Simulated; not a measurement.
# CH2Cl, a composed functional: a self-consistent calculation at fixed positions

Program: an electronic-structure code (development build), plane waves with its own PAW datasets. The system is an isolated atom, molecule or cluster in a periodic box.

## Input

Lengths are in Å, energies in eV and positions fractional. Keys for the starting density, mixing and convergence are left out.

```yaml
crystal:
  lattice:
    - [8.379838, 0.0, 0.0]
    - [0.0, 10.059611, 0.0]
    - [0.0, 0.0, 9.493394]
  atoms:
    - { symbol: C, position: [0.433351066, 0.514926375, 0.472039894], spin: 1.0 }
    - { symbol: H, position: [0.472407574, 0.608205401, 0.442104767] }
    - { symbol: Cl, position: [0.569373163, 0.391794599, 0.41488667] }
    - { symbol: H, position: [0.430626837, 0.514023073, 0.58511333] }
kpoints:
  mp_grid: { grid: [1, 1, 1], shift: [0, 0, 0] }
magnetization:
  spin_polarized: true
scf:
  occupations: { method: fermi_dirac }
hamiltonian:
  pseudopotentials: { kind: paw }
  xc:
    exchange: pbe
    correlation: pbe
    exx: [{ coeff: 0.191, omega: 0.81 }, { coeff: 0.031 }]
basis:
  ecutwfc: 420
```

## Result

- Free energy: -1361.2030 eV per cell, -340.3007 eV per atom (its zero depends on the PAW datasets)
- Valence electrons: 13
- k-points at the start of the run: 1
- Spin: collinear
- Total spin moment of the cell: about 1.0 μB

Electrons near each atom are the smooth valence density's integral over a sphere (radii in Å: C 1.06, H 0.66, Cl 1.28). The spheres may overlap, only waves up to 11 Å⁻¹ are summed, and the values aren't ionic charges. The spin moments are the program's own, from other spheres that don't overlap.

| Atom | Electrons | Spin moment, μB |
|---|---|---|
| C 1 | 4.17 | 0.15 |
| H 2 | 0.95 | 0.00 |
| Cl 3 | 6.32 | 0.07 |
| H 4 | 0.89 | 0.00 |

Long-wave Fourier components of the smooth valence density, as its integral over the cell times exp(-iG·r), in electrons:

| h k l | d, Å | Re | Im |
|---|---|---|---|
| 0 1 0 | 10.060 | -10.6 | -3.19 |
| 0 0 1 | 9.493 | -11.0 | -3.89 |
| 1 0 0 | 8.380 | -10.9 | 0.65 |
| 0 1 1 | 6.904 | 7.29 | 5.35 |
| 0 1 -1 | 6.904 | 10.8 | -0.46 |
| 1 1 0 | 6.439 | 10.7 | 2.50 |
| 1 -1 0 | 6.439 | 7.04 | -2.64 |
| 1 0 1 | 6.282 | 10.4 | 2.96 |
| 1 0 -1 | 6.282 | 8.13 | -3.53 |
| 1 1 1 | 5.329 | -8.51 | -5.31 |
| 1 1 -1 | 5.329 | -9.72 | 1.07 |
| 1 -1 1 | 5.329 | -8.38 | 0.16 |
| 1 -1 -1 | 5.329 | -3.83 | 3.43 |
| 0 2 0 | 5.030 | 5.37 | 3.80 |

This state isn't known to be the ground state.
